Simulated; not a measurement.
# Nb2Cu4Se8K2, a composed functional: a self-consistent calculation at fixed positions

Program: an electronic-structure code (development build), plane waves with its own PAW datasets. The cell is a slab in vacuum. It was generated, and needn't be a real material.

## Input

Lengths are in Å, energies in eV and positions fractional. Keys for the starting density, mixing and convergence are left out.

```yaml
crystal:
  lattice:
    - [7.67619, 0.0, 0.0]
    - [-0.004156, 5.699903, 0.0]
    - [0.0, 0.0, 17.704826]
  atoms:
    - { symbol: Nb, position: [0.758291, 0.538481, 0.164451] }
    - { symbol: Nb, position: [0.247015, 0.046935, 0.479044] }
    - { symbol: Cu, position: [0.99968, 0.523104, 0.061517] }
    - { symbol: Cu, position: [0.508836, 0.539644, 0.062018] }
    - { symbol: Se, position: [0.764236, 0.787679, 0.056139] }
    - { symbol: Se, position: [0.268838, 0.80732, 0.051191] }
    - { symbol: K, position: [0.777665, 0.328227, 0.394983] }
    - { symbol: K, position: [0.257921, 0.802333, 0.255913] }
    - { symbol: Se, position: [0.757811, 0.82598, 0.283658] }
    - { symbol: Se, position: [0.274183, 0.341357, 0.36405] }
    - { symbol: Cu, position: [0.754684, 0.004522, 0.16866] }
    - { symbol: Cu, position: [0.242002, 0.597979, 0.479648] }
    - { symbol: Se, position: [0.019901, 0.303622, 0.181872] }
    - { symbol: Se, position: [0.992569, 0.823243, 0.485017] }
    - { symbol: Se, position: [0.487031, 0.285214, 0.168693] }
    - { symbol: Se, position: [0.509998, 0.842856, 0.481221] }
kpoints:
  mp_grid: { grid: [3, 3, 1], shift: [0.5, 0.0, 0.0] }
magnetization:
  spin_polarized: false
scf:
  occupations: { method: gaussian, width: 0.1563 }
  lower_state_search: "off"
hamiltonian:
  pseudopotentials: { kind: paw }
  xc: { exchange: pbe, correlation: none }
basis:
  ecutwfc: 420
```

## Result

- Free energy: -81770.7718 eV per cell, -5110.6732 eV per atom (its zero depends on the PAW datasets)
- Energy extrapolated to zero smearing: -81770.6778 eV per cell
- Valence electrons: 248
- k-points at the start of the run: 5
- Spin: not polarised

Electrons near each atom are the smooth valence density's integral over a sphere (radii in Å: Nb 1.40, Cu 1.40, Se 1.40, K 1.40). The spheres may overlap, only waves up to 11 Å⁻¹ are summed, and the values aren't ionic charges.

| Atom | Electrons |
|---|---|
| Nb 1 | 11.50 |
| Nb 2 | 11.40 |
| Cu 3 | 18.42 |
| Cu 4 | 18.52 |
| Se 5 | 15.23 |
| Se 6 | 14.82 |
| K 7 | 7.77 |
| K 8 | 7.80 |
| Se 9 | 15.03 |
| Se 10 | 14.95 |
| Cu 11 | 18.70 |
| Cu 12 | 18.58 |
| Se 13 | 15.07 |
| Se 14 | 15.15 |
| Se 15 | 15.03 |
| Se 16 | 15.09 |

Long-wave Fourier components of the smooth valence density, as its integral over the cell times exp(-iG·r), in electrons:

| h k l | d, Å | Re | Im |
|---|---|---|---|
| 0 0 1 | 17.705 | 11.1 | -129 |
| 0 0 2 | 8.852 | 53.5 | -51.1 |
| 1 0 0 | 7.676 | 1.19 | -0.48 |
| 1 0 1 | 7.043 | 18.3 | 41.3 |
| 1 0 -1 | 7.043 | -22.0 | 42.4 |
| 0 0 3 | 5.902 | -56.0 | -66.9 |
| 1 0 2 | 5.800 | 30.7 | -40.2 |
| 1 0 -2 | 5.800 | -33.0 | -39.6 |
| 0 1 0 | 5.700 | -18.6 | 41.7 |
| 0 1 1 | 5.426 | -28.2 | 7.81 |
| 0 1 -1 | 5.426 | -25.7 | -9.67 |
| 0 1 2 | 4.792 | -9.45 | 63.9 |
| 0 1 -2 | 4.792 | -22.4 | 39.5 |
| 1 0 3 | 4.679 | -16.0 | 1.69 |

This state isn't known to be the ground state.
